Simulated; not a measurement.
# I6Sn2, a composed functional: a self-consistent calculation at fixed positions

Program: an electronic-structure code (development build), plane waves with its own PAW datasets. The cell is a known structure type with other elements put in, then strained and with its atoms displaced. It was generated, and needn't be a real material.

## Input

Lengths are in Å, energies in eV and positions fractional. Keys for the starting density, mixing and convergence are left out.

```yaml
crystal:
  lattice:
    - [7.520629, -0.013349, -0.024418]
    - [-3.771875, 6.499907, 0.048588]
    - [-3.789477, 2.214625, 7.68016]
  atoms:
    - { symbol: I, position: [0.426996, 0.234467, 0.258034] }
    - { symbol: I, position: [0.776067, 0.897357, 0.283297] }
    - { symbol: I, position: [0.06321, 0.587455, 0.209872] }
    - { symbol: I, position: [0.579247, 0.753456, 0.740743] }
    - { symbol: I, position: [0.268844, 0.143703, 0.726969] }
    - { symbol: I, position: [0.883717, 0.361777, 0.768723] }
    - { symbol: Sn, position: [0.025097, 0.919762, 0.170605] }
    - { symbol: Sn, position: [0.934019, 0.056865, 0.866744] }
kpoints:
  mp_grid: { grid: [3, 3, 3], shift: [0.5, 0.5, 0.5] }
magnetization:
  spin_polarized: false
scf:
  occupations: { method: fermi_dirac }
  lower_state_search: "off"
hamiltonian:
  pseudopotentials: { kind: paw }
  xc: { exchange: r2scan, correlation: pbe }
basis:
  ecutwfc: 500
```

## Result

- Free energy: -57241.4541 eV per cell, -7155.1818 eV per atom (its zero depends on the PAW datasets)
- Energy extrapolated to zero smearing: -57241.4541 eV per cell
- Valence electrons: 130
- k-points at the start of the run: 14
- Spin: not polarised

Electrons near each atom are the smooth valence density's integral over a sphere (radii in Å: I 1.40, Sn 1.40). The spheres may overlap, only waves up to 11 Å⁻¹ are summed, and the values aren't ionic charges.

| Atom | Electrons |
|---|---|
| I 1 | 15.08 |
| I 2 | 15.23 |
| I 3 | 15.17 |
| I 4 | 15.11 |
| I 5 | 15.05 |
| I 6 | 15.39 |
| Sn 7 | 12.73 |
| Sn 8 | 12.80 |

Long-wave Fourier components of the smooth valence density, as its integral over the cell times exp(-iG·r), in electrons:

| h k l | d, Å | Re | Im |
|---|---|---|---|
| 0 0 1 | 7.655 | 13.0 | -1.04 |
| 1 -1 -1 | 6.289 | 23.9 | 1.80 |
| 1 0 0 | 6.253 | 21.5 | 7.32 |
| 0 1 0 | 6.230 | 22.2 | -4.72 |
| 0 1 1 | 5.679 | 21.1 | -1.28 |
| 1 0 -1 | 5.655 | 23.3 | 9.12 |
| 1 -1 0 | 5.641 | 21.2 | -0.27 |
| 1 -1 -2 | 4.333 | 8.26 | -0.69 |
| 1 0 1 | 4.303 | 11.6 | -6.29 |
| 0 1 -1 | 4.277 | -11.5 | 1.74 |
| 0 0 2 | 3.828 | -74.8 | -0.26 |
| 0 1 2 | 3.770 | 3.11 | 10.3 |
| 2 -1 -1 | 3.760 | -23.4 | 7.13 |
| 1 -2 -1 | 3.757 | -9.57 | 5.52 |

This state isn't known to be the ground state.
